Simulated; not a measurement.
# O6Fe2Sr4Rh2, r2SCAN: a self-consistent calculation at fixed positions

Program: an electronic-structure code (development build), plane waves with its own PAW datasets. The cell is a known structure type with other elements put in, at an estimated volume. It was generated, and needn't be a real material.

## Input

Lengths are in Å, energies in eV and positions fractional. Keys for the starting density, mixing and convergence are left out.

```yaml
crystal:
  lattice:
    - [3.75115591, 0.0, 0.0]
    - [0.0, 3.75115591, 0.0]
    - [0.0, 0.0, 13.75356069]
  atoms:
    - { symbol: O, position: [0.25, 0.25, 0.0745] }
    - { symbol: O, position: [0.75, 0.75, 0.9255] }
    - { symbol: Fe, position: [0.25, 0.25, 0.2069] }
    - { symbol: Fe, position: [0.75, 0.75, 0.7931] }
    - { symbol: Sr, position: [0.75, 0.75, 0.3442] }
    - { symbol: Sr, position: [0.25, 0.25, 0.6558] }
    - { symbol: Sr, position: [0.75, 0.75, 0.0981] }
    - { symbol: Sr, position: [0.25, 0.25, 0.9019] }
    - { symbol: Rh, position: [0.25, 0.25, 0.4247] }
    - { symbol: Rh, position: [0.75, 0.75, 0.5753] }
    - { symbol: O, position: [0.25, 0.75, 0.2296] }
    - { symbol: O, position: [0.75, 0.25, 0.2296] }
    - { symbol: O, position: [0.75, 0.25, 0.7704] }
    - { symbol: O, position: [0.25, 0.75, 0.7704] }
kpoints:
  mp_grid: { grid: [5, 5, 2], shift: [0.5, 0.5, 0.5] }
magnetization:
  spin_polarized: false
scf:
  occupations: { method: cold, width: 0.0406 }
  lower_state_search: "off"
hamiltonian:
  pseudopotentials: { kind: paw }
  xc: r2scan
basis:
  ecutwfc: 500
```

## Result

- Free energy: -39438.7275 eV per cell, -2817.0520 eV per atom (its zero depends on the PAW datasets)
- Energy extrapolated to zero smearing: -39438.7246 eV per cell
- Valence electrons: 142
- k-points at the start of the run: 6
- Spin: not polarised

Electrons near each atom are the smooth valence density's integral over a sphere (radii in Å: O 0.95, Fe 1.40, Sr 1.40, Rh 1.40). The spheres may overlap, only waves up to 11 Å⁻¹ are summed, and the values aren't ionic charges.

| Atom | Electrons |
|---|---|
| O 1 | 5.73 |
| O 2 | 5.73 |
| Fe 3 | 16.98 |
| Fe 4 | 16.98 |
| Sr 5 | 8.33 |
| Sr 6 | 8.33 |
| Sr 7 | 8.17 |
| Sr 8 | 8.17 |
| Rh 9 | 16.11 |
| Rh 10 | 16.11 |
| O 11 | 5.78 |
| O 12 | 5.78 |
| O 13 | 5.78 |
| O 14 | 5.78 |

Long-wave Fourier components of the smooth valence density, as its integral over the cell times exp(-iG·r), in electrons:

| h k l | d, Å | Re | Im |
|---|---|---|---|
| 0 0 1 | 13.754 | -2.63 | 0.00 |
| 0 0 2 | 6.877 | -23.3 | 0.00 |
| 0 0 3 | 4.585 | -20.5 | 0.00 |
| 0 1 1 | 3.619 | -23.6 | 0.00 |
| 0 1 -1 | 3.619 | 23.6 | 0.00 |
| 1 0 1 | 3.619 | -23.6 | 0.00 |
| 1 0 -1 | 3.619 | 23.6 | 0.00 |
| 0 0 4 | 3.438 | 1.73 | 0.00 |
| 0 1 2 | 3.293 | -0.99 | 0.00 |
| 0 1 -2 | 3.293 | 0.99 | 0.00 |
| 1 0 2 | 3.293 | -0.99 | 0.00 |
| 1 0 -2 | 3.293 | 0.99 | 0.00 |
| 0 1 3 | 2.903 | -3.91 | 0.00 |
| 0 1 -3 | 2.903 | 3.91 | 0.00 |

This state isn't known to be the ground state.
